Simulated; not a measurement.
# CaBeN3, BLYP: a self-consistent calculation at fixed positions

Program: an electronic-structure code (development build), plane waves with its own PAW datasets. The cell is a known structure type with other elements put in, at an estimated volume. It was generated, and needn't be a real material.

## Input

Lengths are in Å, energies in eV and positions fractional. Keys for the starting density, mixing and convergence are left out.

```yaml
crystal:
  lattice:
    - [3.514994, 0.0, 0.0]
    - [0.0, 3.514994, 0.0]
    - [0.0, 0.0, 3.514994]
  atoms:
    - { symbol: Ca, position: [0.5, 0.5, 0.5] }
    - { symbol: Be, position: [0.0, 0.0, 0.0] }
    - { symbol: "N", position: [0.0, 0.0, 0.5] }
    - { symbol: "N", position: [0.5, 0.0, 0.0] }
    - { symbol: "N", position: [0.0, 0.5, 0.0] }
kpoints:
  mp_grid: { grid: [5, 5, 5], shift: [0.5, 0.5, 0.5] }
magnetization:
  spin_polarized: false
scf:
  occupations: { method: fermi_dirac }
  lower_state_search: "off"
hamiltonian:
  pseudopotentials: { kind: paw }
  xc: blyp
basis:
  ecutwfc: 420
```

## Result

- Free energy: -3068.6362 eV per cell, -613.7272 eV per atom (its zero depends on the PAW datasets)
- Energy extrapolated to zero smearing: -3068.5937 eV per cell
- Valence electrons: 27
- k-points at the start of the run: 10
- Spin: not polarised

Electrons near each atom are the smooth valence density's integral over a sphere (radii in Å: Ca 1.40, Be 1.31, N 1.02). The spheres may overlap, only waves up to 11 Å⁻¹ are summed, and the values aren't ionic charges.

| Atom | Electrons |
|---|---|
| Ca 1 | 8.81 |
| Be 2 | 4.22 |
| N 3 | 4.69 |
| N 4 | 4.69 |
| N 5 | 4.69 |

Long-wave Fourier components of the smooth valence density, as its integral over the cell times exp(-iG·r), in electrons:

| h k l | d, Å | Re | Im |
|---|---|---|---|
| 0 0 1 | 3.515 | -1.86 | 0.00 |
| 0 1 0 | 3.515 | -1.86 | 0.00 |
| 1 0 0 | 3.515 | -1.86 | 0.00 |
| 0 1 1 | 2.486 | 2.27 | 0.00 |
| 0 1 -1 | 2.486 | 2.27 | 0.00 |
| 1 0 1 | 2.486 | 2.27 | 0.00 |
| 1 0 -1 | 2.486 | 2.27 | 0.00 |
| 1 1 0 | 2.486 | 2.27 | 0.00 |
| 1 -1 0 | 2.486 | 2.27 | 0.00 |
| 1 1 1 | 2.029 | -9.84 | 0.00 |
| 1 1 -1 | 2.029 | -9.84 | 0.00 |
| 1 -1 1 | 2.029 | -9.84 | 0.00 |
| 1 -1 -1 | 2.029 | -9.84 | 0.00 |
| 0 0 2 | 1.758 | 7.57 | 0.00 |

This state isn't known to be the ground state.
